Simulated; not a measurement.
# F3V, HSE06: a self-consistent calculation at fixed positions

Program: an electronic-structure code (development build), plane waves with its own PAW datasets. The cell is a known structure type with other elements put in, then strained and with its atoms displaced. It was generated, and needn't be a real material.

## Input

Lengths are in Å, energies in eV and positions fractional. Keys for the starting density, mixing and convergence are left out.

```yaml
crystal:
  lattice:
    - [3.847494, 0.013667, -0.058803]
    - [0.013667, 3.650101, 0.144063]
    - [-0.058803, 0.144063, 3.708976]
  atoms:
    - { symbol: F, position: [0.497141, 0.006995, 0.961314] }
    - { symbol: F, position: [0.017059, 0.481533, 0.015868] }
    - { symbol: F, position: [0.995971, 0.948869, 0.523634] }
    - { symbol: V, position: [0.035426, 0.985228, 0.973169] }
kpoints:
  mp_grid: { grid: [3, 3, 3], shift: [0, 0, 0] }
magnetization:
  spin_polarized: false
scf:
  occupations: { method: fermi_dirac }
hamiltonian:
  pseudopotentials: { kind: paw }
  xc: hse06
basis:
  ecutwfc: 420
```

## Result

The hybrid ran on the mesh above. Its free energy and density were then corrected to a 5×5×5 mesh, by adding the change that a PBE run showed between the two meshes.

- Free energy: -5337.4367 eV per cell, -1334.3592 eV per atom (its zero depends on the PAW datasets)
- Valence electrons: 34
- k-points at the start of the run: 14
- Spin: not polarised

Electrons near each atom are the smooth valence density's integral over a sphere (radii in Å: F 0.96, V 1.40). The spheres may overlap, only waves up to 11 Å⁻¹ are summed, and the values aren't ionic charges.

| Atom | Electrons |
|---|---|
| F 1 | 6.84 |
| F 2 | 6.87 |
| F 3 | 6.88 |
| V 4 | 14.04 |

Long-wave Fourier components of the smooth valence density, as its integral over the cell times exp(-iG·r), in electrons:

| h k l | d, Å | Re | Im |
|---|---|---|---|
| 1 0 0 | 3.846 | 15.1 | -2.67 |
| 0 0 1 | 3.699 | 15.1 | 3.32 |
| 0 1 0 | 3.642 | 14.9 | 1.79 |
| 1 0 -1 | 2.709 | 2.08 | -2.74 |
| 0 1 1 | 2.703 | 2.36 | 2.11 |
| 1 1 0 | 2.656 | 2.02 | 0.83 |
| 1 -1 0 | 2.632 | 1.81 | -2.99 |
| 1 0 1 | 2.625 | 2.39 | -2.13 |
| 0 1 -1 | 2.499 | 2.49 | -5.24 |
| 1 -1 -1 | 2.229 | -7.47 | -1.08 |
| 1 1 1 | 2.195 | -6.56 | -1.15 |
| 1 1 -1 | 2.123 | -6.31 | -3.20 |
| 1 -1 1 | 2.070 | -5.89 | 1.03 |
| 2 0 0 | 1.923 | 16.2 | -2.75 |

A later search on this cell and these settings reached a state 113 meV per atom lower, so the state above isn't the ground state.
